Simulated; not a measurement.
# Pd2H2, LDA: a self-consistent calculation at fixed positions

Program: an electronic-structure code (development build), plane waves with its own PAW datasets. The cell is strained, with displaced atoms. It was generated, and needn't be a real material.

## Input

Lengths are in Å, energies in eV and positions fractional. Keys for the starting density, mixing and convergence are left out.

```yaml
crystal:
  lattice:
    - [-2.003206, -0.045305, 1.957348]
    - [2.062182, 0.036185, 2.016324]
    - [0.08149, 3.976844, -0.00912]
  atoms:
    - { symbol: Pd, position: [0.028731, 0.956239, 0.040082] }
    - { symbol: Pd, position: [0.461893, 0.462225, 0.514059] }
    - { symbol: H, position: [0.009823, 0.059057, 0.525828] }
    - { symbol: H, position: [0.525866, 0.585124, 0.012686] }
kpoints:
  mp_grid: { grid: [6, 6, 5], shift: [0.0, 0.5, 0.5] }
magnetization:
  spin_polarized: false
scf:
  occupations: { method: fermi_dirac }
  lower_state_search: "off"
hamiltonian:
  pseudopotentials: { kind: paw }
  xc: lda
basis:
  ecutwfc: 420
```

## Result

- Free energy: -13720.8255 eV per cell, -3430.2064 eV per atom (its zero depends on the PAW datasets)
- Energy extrapolated to zero smearing: -13720.8142 eV per cell
- Valence electrons: 38
- k-points at the start of the run: 90
- Spin: not polarised

Electrons near each atom are the smooth valence density's integral over a sphere (radii in Å: Pd 1.40, H 0.66). The spheres may overlap, only waves up to 11 Å⁻¹ are summed, and the values aren't ionic charges.

| Atom | Electrons |
|---|---|
| Pd 1 | 17.66 |
| Pd 2 | 17.65 |
| H 3 | 0.66 |
| H 4 | 0.66 |

Long-wave Fourier components of the smooth valence density, as the integral over the cell of the density times exp(-iG·r), in electrons:

| h k l | d, Å | Re | Im |
|---|---|---|---|
| 0 0 1 | 3.974 | -0.38 | -2.18 |
| 0 1 0 | 2.883 | -0.07 | 0.50 |
| 1 0 0 | 2.799 | 0.14 | -4.54 |
| 0 1 1 | 2.362 | 17.6 | 2.16 |
| 1 0 -1 | 2.324 | 16.7 | 3.58 |
| 0 1 -1 | 2.306 | 15.4 | 7.74 |
| 1 0 1 | 2.255 | 15.7 | -2.12 |
| 1 -1 0 | 2.031 | 15.1 | -3.05 |
| 0 0 2 | 1.987 | 14.3 | -4.99 |
| 1 1 0 | 1.986 | 14.4 | 3.65 |
| 1 -1 -1 | 1.839 | -0.10 | -1.88 |
| 1 1 -1 | 1.781 | 0.54 | -1.28 |
| 1 -1 1 | 1.779 | -1.45 | -3.39 |
| 1 1 1 | 1.773 | 0.34 | -3.29 |

This state isn't known to be the ground state.
